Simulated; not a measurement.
# LaSn3, r2SCAN: a self-consistent calculation at fixed positions

Program: an electronic-structure code (development build), plane waves with its own PAW datasets. The cell is a known structure type with other elements put in, at an estimated volume. It was generated, and needn't be a real material.

## Input

Lengths are in Å, energies in eV and positions fractional. Keys for the starting density, mixing and convergence are left out.

```yaml
crystal:
  lattice:
    - [4.863635, 0.0, 0.0]
    - [0.0, 4.863635, 0.0]
    - [0.0, 0.0, 4.863635]
  atoms:
    - { symbol: La, position: [0.0, 0.0, 0.0] }
    - { symbol: Sn, position: [0.0, 0.5, 0.5] }
    - { symbol: Sn, position: [0.5, 0.0, 0.5] }
    - { symbol: Sn, position: [0.5, 0.5, 0.0] }
kpoints:
  mp_grid: { grid: [4, 4, 4], shift: [0.5, 0.5, 0.5] }
magnetization:
  spin_polarized: false
scf:
  occupations: { method: fermi_dirac, width: 0.1124 }
  lower_state_search: "off"
hamiltonian:
  pseudopotentials: { kind: paw }
  xc: r2scan
basis:
  ecutwfc: 500
```

## Result

- Free energy: -24382.9051 eV per cell, -6095.7263 eV per atom (its zero depends on the PAW datasets)
- Energy extrapolated to zero smearing: -24382.8562 eV per cell
- Valence electrons: 53
- k-points at the start of the run: 4
- Spin: not polarised

Electrons near each atom are the smooth valence density's integral over a sphere (radii in Å: La 1.40, Sn 1.40). The spheres may overlap, only waves up to 11 Å⁻¹ are summed, and the values aren't ionic charges.

| Atom | Electrons |
|---|---|
| La 1 | 8.19 |
| Sn 2 | 12.18 |
| Sn 3 | 12.18 |
| Sn 4 | 12.18 |

Long-wave Fourier components of the smooth valence density, as its integral over the cell times exp(-iG·r), in electrons:

| h k l | d, Å | Re | Im |
|---|---|---|---|
| 0 0 1 | 4.864 | -3.95 | 0.00 |
| 0 1 0 | 4.864 | -3.95 | 0.00 |
| 1 0 0 | 4.864 | -3.95 | 0.00 |
| 0 1 1 | 3.439 | -4.27 | 0.00 |
| 0 1 -1 | 3.439 | -4.27 | 0.00 |
| 1 0 1 | 3.439 | -4.27 | 0.00 |
| 1 0 -1 | 3.439 | -4.27 | 0.00 |
| 1 1 0 | 3.439 | -4.27 | 0.00 |
| 1 -1 0 | 3.439 | -4.27 | 0.00 |
| 1 1 1 | 2.808 | 26.4 | 0.00 |
| 1 1 -1 | 2.808 | 26.4 | 0.00 |
| 1 -1 1 | 2.808 | 26.4 | 0.00 |
| 1 -1 -1 | 2.808 | 26.4 | 0.00 |
| 0 0 2 | 2.432 | 22.3 | 0.00 |

This state isn't known to be the ground state.
